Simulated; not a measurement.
# K2O4Cr2, r2SCAN +U: a self-consistent calculation at fixed positions

Program: an electronic-structure code (development build), plane waves with its own PAW datasets. The cell is strained, with displaced atoms. It was generated, and needn't be a real material.

## Input

Lengths are in Å, energies in eV and positions fractional. Keys for the starting density, mixing and convergence are left out.

```yaml
crystal:
  lattice:
    - [4.619923, 2.66408, 0.000357]
    - [-1.542071, 2.667712, -0.001409]
    - [-1.539292, 0.887653, 6.033498]
  atoms:
    - { symbol: K, position: [0.00177, 0.992938, 0.017108] }
    - { symbol: K, position: [0.50258, 0.502769, 0.01849] }
    - { symbol: O, position: [0.116441, 0.68745, 0.671411] }
    - { symbol: O, position: [0.60525, 0.124639, 0.678297] }
    - { symbol: O, position: [0.41412, 0.853649, 0.321243] }
    - { symbol: O, position: [0.905567, 0.368312, 0.3078] }
    - { symbol: Cr, position: [0.229024, 0.262863, 0.48391] }
    - { symbol: Cr, position: [0.747305, 0.772206, 0.488241] }
kpoints:
  mp_grid: { grid: [4, 6, 3], shift: [0.0, 0.0, 0.0] }
magnetization:
  spin_polarized: true
scf:
  occupations: { method: fermi_dirac }
hamiltonian:
  pseudopotentials: { kind: paw }
  xc: r2scan
  hubbard:
    projectors: all-electron-ortho-atomic
    sites: [{ species: Cr, l: d, u: 7.73, j: 0.85 }]
basis:
  ecutwfc: 500
```

## Result

- Free energy: -12124.2876 eV per cell, -1515.5360 eV per atom (its zero depends on the PAW datasets)
- Energy extrapolated to zero smearing: -12124.2876 eV per cell
- Valence electrons: 70
- k-points at the start of the run: 38
- Spin: collinear
- Total spin moment of the cell: about 6.0 μB

Electrons near each atom are the smooth valence density's integral over a sphere (radii in Å: K 1.40, O 0.95, Cr 1.40). The spheres may overlap, only waves up to 11 Å⁻¹ are summed, and the values aren't ionic charges. The spin moments are the program's own, from other spheres that don't overlap.

| Atom | Electrons | Spin moment, μB |
|---|---|---|
| K 1 | 8.00 | 0.00 |
| K 2 | 8.00 | 0.00 |
| O 3 | 5.74 | -0.02 |
| O 4 | 5.70 | -0.04 |
| O 5 | 5.79 | -0.01 |
| O 6 | 5.82 | 0.00 |
| Cr 7 | 13.55 | 2.40 |
| Cr 8 | 13.48 | 2.42 |

Long-wave Fourier components of the smooth valence density, as the integral over the cell of the density times exp(-iG·r), in electrons:

| h k l | d, Å | Re | Im |
|---|---|---|---|
| 0 0 1 | 6.034 | -19.2 | -4.06 |
| 1 0 0 | 5.276 | 0.90 | 0.09 |
| 1 0 -1 | 4.294 | -1.09 | 0.69 |
| 1 0 1 | 3.713 | -0.63 | -0.06 |
| 0 0 2 | 3.017 | 16.1 | 0.16 |
| 0 1 0 | 2.986 | 1.70 | 1.53 |
| 0 1 1 | 2.985 | -2.13 | 1.17 |
| 1 0 -2 | 2.801 | 0.74 | -0.07 |
| 1 -1 -1 | 2.640 | -5.54 | -1.10 |
| 1 1 0 | 2.639 | -8.11 | 0.36 |
| 2 0 0 | 2.638 | -2.60 | -3.31 |
| 1 -1 0 | 2.561 | 9.35 | 3.02 |
| 2 0 -1 | 2.558 | 9.04 | 4.36 |
| 1 1 1 | 2.558 | 10.5 | 1.22 |

This state isn't known to be the ground state.
